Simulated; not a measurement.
# Ag2S4Sb2, a composed functional: a self-consistent calculation at fixed positions

Program: an electronic-structure code (development build), plane waves with its own PAW datasets. The cell is a known structure type with other elements put in, at an estimated volume. It was generated, and needn't be a real material.

## Input

Lengths are in Å, energies in eV and positions fractional. Keys for the starting density, mixing and convergence are left out.

```yaml
crystal:
  lattice:
    - [0.0, 5.85437, 0.0]
    - [5.85437, 0.0, 0.0]
    - [2.927185, 2.927185, -5.623311]
  atoms:
    - { symbol: Ag, position: [0.0, 0.0, 0.0] }
    - { symbol: Ag, position: [0.75, 0.25, 0.5] }
    - { symbol: S, position: [0.375, 0.3794, 0.75] }
    - { symbol: S, position: [0.6206, 0.125, 0.25] }
    - { symbol: S, position: [0.875, 0.8706, 0.75] }
    - { symbol: S, position: [0.1294, 0.625, 0.25] }
    - { symbol: Sb, position: [0.5, 0.5, 0.0] }
    - { symbol: Sb, position: [0.25, 0.75, 0.5] }
kpoints:
  mp_grid: { grid: [4, 4, 3], shift: [0.0, 0.0, 0.0] }
magnetization:
  spin_polarized: false
scf:
  occupations: { method: fermi_dirac }
  lower_state_search: "off"
hamiltonian:
  pseudopotentials: { kind: paw }
  xc:
    exchange: { pbe: { weight: 1.0, kappa: 0.903, mu: 0.1957 } }
    correlation: pbesol
basis:
  ecutwfc: 420
```

## Result

- Free energy: -31716.2248 eV per cell, -3964.5281 eV per atom (its zero depends on the PAW datasets)
- Energy extrapolated to zero smearing: -31716.2038 eV per cell
- Valence electrons: 92
- k-points at the start of the run: 17
- Spin: not polarised

Electrons near each atom are the smooth valence density's integral over a sphere (radii in Å: Ag 1.40, S 1.32, Sb 1.40). The spheres may overlap, only waves up to 11 Å⁻¹ are summed, and the values aren't ionic charges.

| Atom | Electrons |
|---|---|
| Ag 1 | 18.09 |
| Ag 2 | 18.09 |
| S 3 | 5.45 |
| S 4 | 5.45 |
| S 5 | 5.45 |
| S 6 | 5.45 |
| Sb 7 | 13.13 |
| Sb 8 | 13.13 |

Long-wave Fourier components of the smooth valence density, as the integral over the cell of the density times exp(-iG·r), in electrons:

| h k l | d, Å | Re | Im |
|---|---|---|---|
| 0 1 0 | 5.193 | 4.12 | -4.12 |
| 0 1 1 | 5.193 | 4.12 | 4.12 |
| 1 0 0 | 5.193 | 4.12 | 4.12 |
| 1 0 1 | 5.193 | 4.12 | -4.12 |
| 1 1 0 | 3.334 | 46.1 | 12.5 |
| 1 1 2 | 3.334 | 46.1 | -12.5 |
| 1 -1 1 | 3.334 | 46.1 | 12.5 |
| 1 -1 -1 | 3.334 | 46.1 | -12.5 |
| 0 1 2 | 3.157 | 4.05 | -4.05 |
| 0 1 -1 | 3.157 | 4.05 | 4.05 |
| 1 0 2 | 3.157 | 4.05 | 4.05 |
| 1 0 -1 | 3.157 | 4.05 | -4.05 |
| 0 2 1 | 2.927 | 32.1 | 0.00 |
| 2 0 1 | 2.927 | 32.1 | 0.00 |

This state isn't known to be the ground state.
